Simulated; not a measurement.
# SrFe2As2, PBE: a self-consistent calculation at fixed positions

Program: an electronic-structure code (development build), plane waves with its own PAW datasets. The cell matches entry 9016374 of the Crystallography Open Database, at 1.040 times its volume per atom.

## Input

Lengths are in Å, energies in eV and positions fractional. Keys for the starting density, mixing and convergence are left out.

```yaml
crystal:
  lattice:
    - [0.0, 3.97562, 0.0]
    - [3.97562, 0.0, 0.0]
    - [1.98781, 1.98781, -6.263048]
  atoms:
    - { symbol: Sr, position: [0.0, 0.0, 0.0] }
    - { symbol: Fe, position: [0.25, 0.75, 0.5] }
    - { symbol: Fe, position: [0.75, 0.25, 0.5] }
    - { symbol: As, position: [0.36, 0.36, 0.28] }
    - { symbol: As, position: [0.64, 0.64, 0.72] }
kpoints:
  mp_grid: { grid: [5, 5, 3], shift: [0.0, 0.0, 0.5] }
magnetization:
  spin_polarized: false
scf:
  occupations: { method: cold, width: 0.0709 }
  lower_state_search: "off"
hamiltonian:
  pseudopotentials: { kind: paw }
  xc: pbe
basis:
  ecutwfc: 420
```

## Result

- Free energy: -22219.7453 eV per cell, -4443.9491 eV per atom (its zero depends on the PAW datasets)
- Energy extrapolated to zero smearing: -22219.7464 eV per cell
- Valence electrons: 72
- k-points at the start of the run: 24
- Spin: not polarised

Electrons near each atom are the smooth valence density's integral over a sphere (radii in Å: Sr 1.40, Fe 1.40, As 1.40). The spheres may overlap, only waves up to 11 Å⁻¹ are summed, and the values aren't ionic charges.

| Atom | Electrons |
|---|---|
| Sr 1 | 8.04 |
| Fe 2 | 15.77 |
| Fe 3 | 15.77 |
| As 4 | 14.29 |
| As 5 | 14.29 |

Long-wave Fourier components of the smooth valence density, as its integral over the cell times exp(-iG·r), in electrons:

| h k l | d, Å | Re | Im |
|---|---|---|---|
| 0 0 1 | 6.263 | -26.5 | 0.00 |
| 0 1 0 | 3.789 | -8.82 | 0.00 |
| 0 1 1 | 3.789 | -8.82 | 0.00 |
| 1 0 0 | 3.789 | -8.82 | 0.00 |
| 1 0 1 | 3.789 | -8.82 | 0.00 |
| 0 0 2 | 3.131 | 8.92 | 0.00 |
| 0 1 2 | 2.879 | 21.5 | 0.00 |
| 0 1 -1 | 2.879 | 21.4 | 0.00 |
| 1 0 2 | 2.879 | 21.5 | 0.00 |
| 1 0 -1 | 2.879 | 21.4 | 0.00 |
| 1 1 1 | 2.811 | 1.53 | 0.00 |
| 1 -1 0 | 2.811 | 1.54 | 0.00 |
| 1 1 0 | 2.565 | 21.1 | 0.00 |
| 1 1 2 | 2.565 | 21.1 | 0.00 |

This state isn't known to be the ground state.
